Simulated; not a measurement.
# Ir4Tl2, r2SCAN0: a self-consistent calculation at fixed positions

Program: an electronic-structure code (development build), plane waves with its own PAW datasets. The cell is a known structure type with other elements put in, then strained and with its atoms displaced. It was generated, and needn't be a real material.

## Input

Lengths are in Å, energies in eV and positions fractional. Keys for the starting density, mixing and convergence are left out.

```yaml
crystal:
  lattice:
    - [0.065313, 3.722895, 3.693222]
    - [3.682836, -0.056199, 3.814733]
    - [3.678299, 3.83987, -0.051662]
  atoms:
    - { symbol: Ir, position: [0.556841, 0.664771, 0.607063] }
    - { symbol: Ir, position: [0.10992, 0.609982, 0.654255] }
    - { symbol: Ir, position: [0.612141, 0.697448, 0.159989] }
    - { symbol: Ir, position: [0.648419, 0.123079, 0.691022] }
    - { symbol: Tl, position: [0.036314, 0.092625, 0.961085] }
    - { symbol: Tl, position: [0.248568, 0.289504, 0.208077] }
kpoints:
  mp_grid: { grid: [3, 3, 3], shift: [0, 0, 0] }
magnetization:
  spin_polarized: false
scf:
  occupations: { method: fermi_dirac, width: 0.1391 }
hamiltonian:
  pseudopotentials: { kind: paw }
  xc: r2scan0
basis:
  ecutwfc: 500
```

## Result

The hybrid ran on the mesh above. Its free energy and density were then corrected to a 4×4×4 mesh, by adding the change that an r2SCAN run showed between the two meshes.

- Free energy: -70685.3519 eV per cell, -11780.8920 eV per atom (its zero depends on the PAW datasets)
- Valence electrons: 94
- k-points at the start of the run: 14
- Spin: not polarised

Electrons near each atom are the smooth valence density's integral over a sphere (radii in Å: Ir 1.40, Tl 1.40). The spheres may overlap, only waves up to 11 Å⁻¹ are summed, and the values aren't ionic charges.

| Atom | Electrons |
|---|---|
| Ir 1 | 16.54 |
| Ir 2 | 16.36 |
| Ir 3 | 16.51 |
| Ir 4 | 16.26 |
| Tl 5 | 11.45 |
| Tl 6 | 11.43 |

Long-wave Fourier components of the smooth valence density, as its integral over the cell times exp(-iG·r), in electrons:

| h k l | d, Å | Re | Im |
|---|---|---|---|
| 0 1 0 | 4.390 | -6.09 | 8.50 |
| 0 0 1 | 4.382 | -3.81 | 13.3 |
| 1 1 1 | 4.309 | -20.7 | 0.99 |
| 1 0 0 | 4.207 | -10.4 | 3.59 |
| 1 0 1 | 3.806 | 2.83 | 1.32 |
| 1 1 0 | 3.776 | -5.29 | -3.35 |
| 0 1 1 | 3.647 | 8.89 | -6.18 |
| 0 1 -1 | 2.744 | 9.71 | -10.1 |
| 1 1 2 | 2.656 | 10.9 | -6.08 |
| 1 2 1 | 2.649 | 5.02 | -9.42 |
| 2 1 1 | 2.621 | 9.00 | -20.3 |
| 1 -1 0 | 2.611 | 8.01 | 14.5 |
| 1 0 -1 | 2.598 | 10.7 | -4.13 |
| 1 0 2 | 2.320 | 10.7 | 10.9 |

This state isn't known to be the ground state.
